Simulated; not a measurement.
# Sn4Sb4, a composed functional: a self-consistent calculation at fixed positions

Program: an electronic-structure code (development build), plane waves with its own PAW datasets. The cell matches entry 9013158 of the Crystallography Open Database, at 1.036 times its volume per atom.

## Input

Lengths are in Å, energies in eV and positions fractional. Keys for the starting density, mixing and convergence are left out.

```yaml
crystal:
  lattice:
    - [6.19588402, 0.0, 0.0]
    - [0.06704788, 6.19551979, 0.0]
    - [0.06704788, 0.06631943, 6.19516569]
  atoms:
    - { symbol: Sn, position: [0.0, 0.0, 0.0] }
    - { symbol: Sn, position: [0.5, 0.5, 0.0] }
    - { symbol: Sn, position: [0.0, 0.5, 0.5] }
    - { symbol: Sn, position: [0.5, 0.0, 0.5] }
    - { symbol: Sb, position: [0.5, 0.5, 0.5] }
    - { symbol: Sb, position: [0.0, 0.0, 0.5] }
    - { symbol: Sb, position: [0.5, 0.0, 0.0] }
    - { symbol: Sb, position: [0.0, 0.5, 0.0] }
kpoints:
  mp_grid: { grid: [3, 3, 3], shift: [0.5, 0.5, 0.5] }
magnetization:
  spin_polarized: false
scf:
  occupations: { method: fermi_dirac, width: 0.0798 }
  lower_state_search: "off"
hamiltonian:
  pseudopotentials: { kind: paw }
  xc: { exchange: b88, correlation: pbe }
basis:
  ecutwfc: 420
```

## Result

- Free energy: -50197.3617 eV per cell, -6274.6702 eV per atom (its zero depends on the PAW datasets)
- Energy extrapolated to zero smearing: -50197.3116 eV per cell
- Valence electrons: 116
- k-points at the start of the run: 6
- Spin: not polarised

Electrons near each atom are the smooth valence density's integral over a sphere (radii in Å: Sn 1.40, Sb 1.40). The spheres may overlap, only waves up to 11 Å⁻¹ are summed, and the values aren't ionic charges.

| Atom | Electrons |
|---|---|
| Sn 1 | 12.13 |
| Sn 2 | 12.13 |
| Sn 3 | 12.13 |
| Sn 4 | 12.13 |
| Sb 5 | 13.07 |
| Sb 6 | 13.07 |
| Sb 7 | 13.07 |
| Sb 8 | 13.07 |

Long-wave Fourier components of the smooth valence density, as its integral over the cell times exp(-iG·r), in electrons:

| h k l | d, Å | Re | Im |
|---|---|---|---|
| 1 1 1 | 3.616 | -3.34 | 0.00 |
| 1 1 -1 | 3.564 | -3.30 | 0.00 |
| 1 -1 1 | 3.564 | -3.30 | 0.00 |
| 1 -1 -1 | 3.564 | -3.30 | 0.00 |
| 0 2 0 | 3.098 | 69.7 | 0.00 |
| 0 0 2 | 3.098 | 69.7 | 0.00 |
| 2 0 0 | 3.098 | 69.7 | 0.00 |
| 0 2 2 | 2.202 | 49.7 | 0.00 |
| 2 2 0 | 2.202 | 49.7 | 0.00 |
| 2 0 2 | 2.202 | 49.7 | 0.00 |
| 2 -2 0 | 2.179 | 49.0 | 0.00 |
| 0 2 -2 | 2.179 | 49.0 | 0.00 |
| 2 0 -2 | 2.179 | 49.0 | 0.00 |

This state isn't known to be the ground state.
